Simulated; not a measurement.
# Ge8O16, PBE +U: a self-consistent calculation at fixed positions

Program: an electronic-structure code (development build), plane waves with its own PAW datasets. The cell is a crystal's, with a point defect. It was generated, and needn't be a real material.

## Input

Lengths are in Å, energies in eV and positions fractional. Keys for the starting density, mixing and convergence are left out.

```yaml
crystal:
  lattice:
    - [4.35969726, 4.35969726, 0.0]
    - [-4.35969726, 4.35969726, 0.0]
    - [0.0, 0.0, 5.75480038]
  atoms:
    - { symbol: Ge, position: [0.0, 0.014183242, 0.01809087] }
    - { symbol: Ge, position: [0.0, 0.014183242, 0.48190913] }
    - { symbol: Ge, position: [0.5, 0.5, 0.0] }
    - { symbol: Ge, position: [0.5, 0.5, 0.5] }
    - { symbol: Ge, position: [0.5, 0.0, 0.25] }
    - { symbol: Ge, position: [0.5, 0.0, 0.75] }
    - { symbol: Ge, position: [0.0, 0.5, 0.25] }
    - { symbol: Ge, position: [0.0, 0.477948009, 0.75] }
    - { symbol: O, position: [0.304, 0.0, 0.0] }
    - { symbol: O, position: [0.304, 0.0, 0.5] }
    - { symbol: O, position: [0.804, 0.5, 0.0] }
    - { symbol: O, position: [0.804, 0.5, 0.5] }
    - { symbol: O, position: [0.696, 0.0, 0.0] }
    - { symbol: O, position: [0.696, 0.0, 0.5] }
    - { symbol: O, position: [0.196, 0.5, 0.0] }
    - { symbol: O, position: [0.196, 0.5, 0.5] }
    - { symbol: O, position: [0.5, 0.696, 0.25] }
    - { symbol: O, position: [0.5, 0.696, 0.75] }
    - { symbol: O, position: [0.0, 0.196, 0.25] }
    - { symbol: O, position: [0.0, 0.196, 0.75] }
    - { symbol: O, position: [0.5, 0.304, 0.25] }
    - { symbol: O, position: [0.5, 0.304, 0.75] }
    - { symbol: O, position: [0.0, 0.804, 0.25] }
    - { symbol: O, position: [0.0, 0.804, 0.75], spin: 1.0 }
kpoints:
  mp_grid: { grid: [3, 3, 3], shift: [0.5, 0.5, 0.5] }
magnetization:
  spin_polarized: true
scf:
  occupations: { method: gaussian, width: 0.0232 }
hamiltonian:
  pseudopotentials: { kind: paw }
  xc: pbe
  hubbard:
    projectors: all-electron-ortho-atomic
    sites: [{ species: O, l: p, u_eff: 8.4 }]
basis:
  ecutwfc: 420
total_charge: 1
```

## Result

- Free energy: -43396.8253 eV per cell, -1808.2011 eV per atom (its zero depends on the PAW datasets)
- Energy extrapolated to zero smearing: -43396.8253 eV per cell
- Valence electrons: 207
- k-points at the start of the run: 8
- Spin: collinear

Electrons near each atom are the smooth valence density's integral over a sphere (radii in Å: Ge 1.40, O 0.95). The spheres may overlap, only waves up to 11 Å⁻¹ are summed, and the values aren't ionic charges. The spin moments are the program's own, from other spheres that don't overlap.

| Atom | Electrons | Spin moment, μB |
|---|---|---|
| Ge 1 | 14.59 | 0.00 |
| Ge 2 | 14.59 | 0.00 |
| Ge 3 | 14.43 | 0.00 |
| Ge 4 | 14.43 | 0.00 |
| Ge 5 | 14.45 | 0.00 |
| Ge 6 | 14.41 | 0.00 |
| Ge 7 | 14.45 | 0.00 |
| Ge 8 | 14.57 | 0.00 |
| O 9 | 5.93 | 0.01 |
| O 10 | 5.93 | 0.01 |
| O 11 | 5.93 | 0.00 |
| O 12 | 5.93 | 0.00 |
| O 13 | 5.93 | 0.01 |
| O 14 | 5.93 | 0.01 |
| O 15 | 5.93 | 0.00 |
| O 16 | 5.93 | 0.00 |
| O 17 | 5.93 | 0.00 |
| O 18 | 5.93 | 0.00 |
| O 19 | 6.07 | 0.00 |
| O 20 | 5.98 | 0.00 |
| O 21 | 5.93 | 0.00 |
| O 22 | 5.94 | 0.00 |
| O 23 | 5.94 | 0.00 |
| O 24 | 5.56 | 0.83 |

Long-wave Fourier components of the smooth valence density, as its integral over the cell times exp(-iG·r), in electrons:

| h k l | d, Å | Re | Im |
|---|---|---|---|
| 0 1 0 | 6.165 | -0.12 | -4.00 |
| 1 0 0 | 6.165 | -0.31 | 0.00 |
| 0 0 1 | 5.755 | 0.00 | -2.95 |
| 1 1 0 | 4.360 | -0.07 | -3.67 |
| 1 -1 0 | 4.360 | -0.07 | 3.67 |
| 0 1 1 | 4.207 | 1.61 | -2.47 |
| 0 1 -1 | 4.207 | -1.61 | 2.47 |
| 1 0 1 | 4.207 | 0.00 | -2.72 |
| 1 0 -1 | 4.207 | 0.00 | 2.72 |
| 1 1 1 | 3.475 | 1.46 | -2.29 |
| 1 1 -1 | 3.475 | -1.46 | 2.29 |
| 1 -1 1 | 3.475 | -1.46 | -2.29 |
| 1 -1 -1 | 3.475 | 1.46 | 2.29 |
| 0 2 0 | 3.083 | 83.7 | -0.97 |

This state isn't known to be the ground state.
